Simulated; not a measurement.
# Pt5AuZn2, PBE: a self-consistent calculation at fixed positions

Program: an electronic-structure code (development build), plane waves with its own PAW datasets. The cell is a crystal's, with a point defect. It was generated, and needn't be a real material.

## Input

Lengths are in Å, energies in eV and positions fractional. Keys for the starting density, mixing and convergence are left out.

```yaml
crystal:
  lattice:
    - [7.664822, 0.031904, 0.024421]
    - [0.015952, 3.911463, -0.050501]
    - [0.01221, -0.050501, 3.958306]
  atoms:
    - { symbol: Pt, position: [0.983386, 0.505723, 0.493812] }
    - { symbol: Pt, position: [0.536606, 0.487809, 0.484597] }
    - { symbol: Pt, position: [0.282947, 0.04356, 0.468322] }
    - { symbol: Pt, position: [0.765301, 0.001206, 0.492989] }
    - { symbol: Pt, position: [0.243517, 0.570372, 0.026099] }
    - { symbol: Au, position: [0.759087, 0.4921, 0.005853] }
    - { symbol: Zn, position: [0.992642, 0.979958, 0.974882] }
    - { symbol: Zn, position: [0.509131, 0.002067, 0.024162] }
kpoints:
  mp_grid: { grid: [3, 5, 5], shift: [0.0, 0.0, 0.0] }
magnetization:
  spin_polarized: false
scf:
  occupations: { method: fermi_dirac }
  lower_state_search: "off"
hamiltonian:
  pseudopotentials: { kind: paw }
  xc: pbe
basis:
  ecutwfc: 420
```

## Result

- Free energy: -82402.8124 eV per cell, -10300.3516 eV per atom (its zero depends on the PAW datasets)
- Energy extrapolated to zero smearing: -82402.7168 eV per cell
- Valence electrons: 133
- k-points at the start of the run: 38
- Spin: not polarised

Electrons near each atom are the smooth valence density's integral over a sphere (radii in Å: Pt 1.40, Au 1.40, Zn 1.40). The spheres may overlap, only waves up to 11 Å⁻¹ are summed, and the values aren't ionic charges.

| Atom | Electrons |
|---|---|
| Pt 1 | 17.19 |
| Pt 2 | 17.21 |
| Pt 3 | 17.03 |
| Pt 4 | 17.34 |
| Pt 5 | 17.06 |
| Au 6 | 18.29 |
| Zn 7 | 11.58 |
| Zn 8 | 11.56 |

Long-wave Fourier components of the smooth valence density, as its integral over the cell times exp(-iG·r), in electrons:

| h k l | d, Å | Re | Im |
|---|---|---|---|
| 1 0 0 | 7.665 | 0.21 | 7.85 |
| 0 0 1 | 3.957 | -6.65 | -7.67 |
| 0 1 0 | 3.910 | -7.45 | 1.84 |
| 2 0 0 | 3.832 | -8.32 | 4.99 |
| 1 0 1 | 3.526 | -0.79 | 1.25 |
| 1 0 -1 | 3.507 | 5.30 | -6.45 |
| 1 1 0 | 3.495 | 0.07 | -1.01 |
| 1 -1 0 | 3.471 | -5.67 | -7.95 |
| 0 1 -1 | 2.818 | -3.52 | 6.95 |
| 2 0 1 | 2.762 | -4.52 | -0.19 |
| 2 1 0 | 2.748 | -0.66 | 6.84 |
| 0 1 1 | 2.746 | -3.48 | 8.58 |
| 2 0 -1 | 2.744 | -4.81 | -6.28 |
| 2 -1 0 | 2.726 | -2.54 | 7.99 |

This state isn't known to be the ground state.
